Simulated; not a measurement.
# Ho2Br2O2, r2SCAN: a self-consistent calculation at fixed positions

Program: an electronic-structure code (development build), plane waves with its own PAW datasets. The cell is a known structure type with other elements put in, at an estimated volume. It was generated, and needn't be a real material.

## Input

Lengths are in Å, energies in eV and positions fractional. Keys for the starting density, mixing and convergence are left out.

```yaml
crystal:
  lattice:
    - [3.9569819, 0.0, 0.0]
    - [0.0, 3.9569819, 0.0]
    - [0.0, 0.0, 7.59597518]
  atoms:
    - { symbol: Ho, position: [0.0, 0.5, 0.1789], spin: 4.0 }
    - { symbol: Ho, position: [0.5, 0.0, 0.8211], spin: -4.0 }
    - { symbol: Br, position: [0.0, 0.5, 0.6183], spin: 0.0 }
    - { symbol: Br, position: [0.5, 0.0, 0.3817], spin: 0.0 }
    - { symbol: O, position: [0.0, 0.0, 0.0], spin: 0.0 }
    - { symbol: O, position: [0.5, 0.5, 0.0], spin: 0.0 }
kpoints:
  mp_grid: { grid: [5, 5, 3], shift: [0.0, 0.0, 0.5] }
magnetization:
  spin_polarized: true
scf:
  occupations: { method: gaussian, width: 0.1427 }
hamiltonian:
  pseudopotentials: { kind: paw }
  xc: r2scan
basis:
  ecutwfc: 500
```

## Result

- Free energy: -29399.2253 eV per cell, -4899.8709 eV per atom (its zero depends on the PAW datasets)
- Energy extrapolated to zero smearing: -29399.2253 eV per cell
- Valence electrons: 68
- k-points at the start of the run: 38 (the crystal's symmetry wasn't imposed)
- Spin: collinear
- Total spin moment of the cell: about 0.0 μB

Electrons near each atom are the smooth valence density's integral over a sphere (radii in Å: Ho 1.40, Br 1.40, O 0.95). The spheres may overlap, only waves up to 11 Å⁻¹ are summed, and the values aren't ionic charges. The spin moments are the program's own, from other spheres that don't overlap.

| Atom | Electrons | Spin moment, μB |
|---|---|---|
| Ho 1 | 18.60 | 3.93 |
| Ho 2 | 18.60 | -3.93 |
| Br 3 | 6.17 | 0.00 |
| Br 4 | 6.17 | 0.00 |
| O 5 | 5.66 | 0.00 |
| O 6 | 5.66 | 0.00 |

Long-wave Fourier components of the smooth valence density, as its integral over the cell times exp(-iG·r), in electrons:

| h k l | d, Å | Re | Im |
|---|---|---|---|
| 0 0 1 | 7.596 | 19.3 | 0.00 |
| 0 0 2 | 3.798 | -8.07 | 0.00 |
| 0 1 1 | 3.509 | 0.00 | 21.5 |
| 0 1 -1 | 3.509 | 0.00 | -21.5 |
| 1 0 1 | 3.509 | 0.00 | -21.5 |
| 1 0 -1 | 3.509 | 0.00 | 21.5 |
| 1 1 0 | 2.798 | -21.8 | 0.00 |
| 1 -1 0 | 2.798 | -21.8 | 0.00 |
| 0 1 2 | 2.740 | 0.00 | 24.4 |
| 0 1 -2 | 2.740 | 0.00 | -24.4 |
| 1 0 2 | 2.740 | 0.00 | -24.4 |
| 1 0 -2 | 2.740 | 0.00 | 24.4 |
| 1 1 1 | 2.626 | 0.98 | 0.00 |
| 1 1 -1 | 2.626 | 0.98 | 0.00 |

This state isn't known to be the ground state. An open f shell has many self-consistent states, and a run often ends in a higher one.
